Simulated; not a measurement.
# Ti4S8Li4, PBE: a self-consistent calculation at fixed positions

Program: an electronic-structure code (development build), plane waves with its own PAW datasets. The cell is a slab in vacuum. It was generated, and needn't be a real material.

## Input

Lengths are in Å, energies in eV and positions fractional. Keys for the starting density, mixing and convergence are left out.

```yaml
crystal:
  lattice:
    - [3.387121, 0.0, 0.0]
    - [1.697579, 2.937207, 0.0]
    - [0.0, 0.0, 35.198119]
  atoms:
    - { symbol: Ti, position: [0.987906, 0.009372, 0.017132] }
    - { symbol: Ti, position: [0.001642, 0.046322, 0.186305] }
    - { symbol: Ti, position: [0.038736, 0.026187, 0.351613] }
    - { symbol: Ti, position: [0.994973, 0.125139, 0.520161] }
    - { symbol: S, position: [0.34743, 0.332364, 0.059412] }
    - { symbol: S, position: [0.340217, 0.337707, 0.226254] }
    - { symbol: S, position: [0.359436, 0.411243, 0.394156] }
    - { symbol: S, position: [0.354216, 0.433234, 0.557376] }
    - { symbol: S, position: [0.629091, 0.708129, 0.148875] }
    - { symbol: S, position: [0.712332, 0.661515, 0.310524] }
    - { symbol: S, position: [0.720394, 0.731307, 0.476593] }
    - { symbol: S, position: [0.689823, 0.757711, 0.646053] }
    - { symbol: Li, position: [0.014214, 0.007539, 0.101837] }
    - { symbol: Li, position: [0.020763, 0.046772, 0.271583] }
    - { symbol: Li, position: [0.030043, 0.039338, 0.439324] }
    - { symbol: Li, position: [0.000748, 0.10511, 0.603497] }
kpoints:
  mp_grid: { grid: [6, 6, 1], shift: [0.5, 0.0, 0.0] }
magnetization:
  spin_polarized: false
scf:
  occupations: { method: fermi_dirac }
  lower_state_search: "off"
hamiltonian:
  pseudopotentials: { kind: paw }
  xc: pbe
basis:
  ecutwfc: 420
```

## Result

- Free energy: -18051.2979 eV per cell, -1128.2061 eV per atom (its zero depends on the PAW datasets)
- Energy extrapolated to zero smearing: -18051.0900 eV per cell
- Valence electrons: 108
- k-points at the start of the run: 18
- Spin: not polarised

Electrons near each atom are the smooth valence density's integral over a sphere (radii in Å: Ti 1.40, S 1.32, Li 1.40). The spheres may overlap, only waves up to 11 Å⁻¹ are summed, and the values aren't ionic charges.

| Atom | Electrons |
|---|---|
| Ti 1 | 10.73 |
| Ti 2 | 11.37 |
| Ti 3 | 11.14 |
| Ti 4 | 11.26 |
| S 5 | 5.48 |
| S 6 | 5.55 |
| S 7 | 5.49 |
| S 8 | 5.58 |
| S 9 | 5.60 |
| S 10 | 5.56 |
| S 11 | 5.52 |
| S 12 | 4.94 |
| Li 13 | 3.00 |
| Li 14 | 3.19 |
| Li 15 | 3.24 |
| Li 16 | 3.01 |

Long-wave Fourier components of the smooth valence density, as its integral over the cell times exp(-iG·r), in electrons:

| h k l | d, Å | Re | Im |
|---|---|---|---|
| 0 0 1 | 35.198 | -17.6 | -40.5 |
| 0 0 2 | 17.599 | 14.7 | -14.9 |
| 0 0 3 | 11.733 | -0.01 | 0.88 |
| 0 0 4 | 8.800 | 4.48 | -8.51 |
| 0 0 5 | 7.040 | 9.99 | 6.71 |
| 0 0 6 | 5.866 | 25.4 | -21.1 |
| 0 0 7 | 5.028 | -12.1 | -11.8 |
| 0 0 8 | 4.400 | 2.70 | -9.87 |
| 0 0 9 | 3.911 | 1.32 | 1.82 |
| 0 0 10 | 3.520 | -0.87 | -6.63 |
| 0 0 11 | 3.200 | 10.7 | -0.73 |
| 0 1 0 | 2.937 | 23.5 | -8.01 |
| 1 1 0 | 2.936 | 23.1 | -8.71 |
| 0 0 12 | 2.933 | 1.45 | -15.7 |

This state isn't known to be the ground state.
